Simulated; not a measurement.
# Ba8Ta4SbAs7, r2SCAN: a self-consistent calculation at fixed positions

Program: an electronic-structure code (development build), plane waves with its own PAW datasets. The cell is a crystal's, with a point defect. It was generated, and needn't be a real material.

## Input

Lengths are in Å, energies in eV and positions fractional. Keys for the starting density, mixing and convergence are left out.

```yaml
crystal:
  lattice:
    - [9.012193, -0.178878, 0.121043]
    - [2.422538, -8.902224, -0.123578]
    - [4.39997, -0.231792, -7.902286]
  atoms:
    - { symbol: Ba, position: [0.463197, 0.390988, 0.416945] }
    - { symbol: Ba, position: [0.929583, 0.420685, 0.422523] }
    - { symbol: Ba, position: [0.415794, 0.585401, 0.888168] }
    - { symbol: Ba, position: [0.938829, 0.58264, 0.855661] }
    - { symbol: Ba, position: [0.367603, 0.051753, 0.740182] }
    - { symbol: Ba, position: [0.892915, 0.082079, 0.715658] }
    - { symbol: Ba, position: [0.145277, 0.938742, 0.258466] }
    - { symbol: Ba, position: [0.651041, 0.928294, 0.263666] }
    - { symbol: Ta, position: [0.216078, 0.814381, 0.607409] }
    - { symbol: Ta, position: [0.773144, 0.806084, 0.576282] }
    - { symbol: Ta, position: [0.419344, 0.220193, 0.086183] }
    - { symbol: Ta, position: [0.926755, 0.192167, 0.070694] }
    - { symbol: Sb, position: [0.023113, 0.889314, 0.957753] }
    - { symbol: As, position: [0.584206, 0.859991, 0.92463] }
    - { symbol: As, position: [0.261146, 0.131899, 0.441695] }
    - { symbol: As, position: [0.752891, 0.112522, 0.470776] }
    - { symbol: As, position: [0.207496, 0.338761, 0.974341] }
    - { symbol: As, position: [0.651258, 0.369789, 0.010555] }
    - { symbol: As, position: [0.072431, 0.650059, 0.51155] }
    - { symbol: As, position: [0.564713, 0.668857, 0.530363] }
kpoints:
  mp_grid: { grid: [3, 2, 3], shift: [0.5, 0.0, 0.5] }
magnetization:
  spin_polarized: false
scf:
  occupations: { method: cold, width: 0.0316 }
  lower_state_search: "off"
hamiltonian:
  pseudopotentials: { kind: paw }
  xc: r2scan
basis:
  ecutwfc: 500
```

## Result

- Free energy: -128051.5293 eV per cell, -6402.5765 eV per atom (its zero depends on the PAW datasets)
- Energy extrapolated to zero smearing: -128051.5292 eV per cell
- Valence electrons: 252
- k-points at the start of the run: 10
- Spin: not polarised

Electrons near each atom are the smooth valence density's integral over a sphere (radii in Å: Ba 1.40, Ta 1.40, Sb 1.40, As 1.40). The spheres may overlap, only waves up to 11 Å⁻¹ are summed, and the values aren't ionic charges.

| Atom | Electrons |
|---|---|
| Ba 1 | 7.37 |
| Ba 2 | 7.37 |
| Ba 3 | 7.45 |
| Ba 4 | 7.46 |
| Ba 5 | 7.46 |
| Ba 6 | 7.51 |
| Ba 7 | 7.45 |
| Ba 8 | 7.46 |
| Ta 9 | 11.01 |
| Ta 10 | 11.02 |
| Ta 11 | 10.97 |
| Ta 12 | 10.89 |
| Sb 13 | 13.33 |
| As 14 | 14.00 |
| As 15 | 14.11 |
| As 16 | 14.14 |
| As 17 | 14.22 |
| As 18 | 14.20 |
| As 19 | 14.37 |
| As 20 | 14.21 |

Long-wave Fourier components of the smooth valence density, as its integral over the cell times exp(-iG·r), in electrons:

| h k l | d, Å | Re | Im |
|---|---|---|---|
| 0 1 0 | 8.848 | 25.4 | 0.11 |
| 0 0 1 | 7.957 | -6.55 | 12.9 |
| 1 0 0 | 7.712 | 1.39 | 1.87 |
| 1 0 1 | 7.486 | -5.00 | 0.69 |
| 1 1 0 | 6.635 | -0.49 | 8.34 |
| 1 1 1 | 6.634 | 5.41 | -1.12 |
| 0 1 1 | 6.025 | -37.6 | -33.1 |
| 0 1 -1 | 5.813 | 26.1 | -27.5 |
| 1 -1 0 | 5.237 | 14.9 | -2.06 |
| 1 -1 1 | 5.096 | 6.04 | 0.78 |
| 1 0 -1 | 4.595 | -4.80 | -3.97 |
| 1 0 2 | 4.451 | 3.97 | 3.84 |
| 0 2 0 | 4.424 | -19.3 | 3.66 |
| 2 1 1 | 4.405 | 22.3 | -0.30 |

This state isn't known to be the ground state.
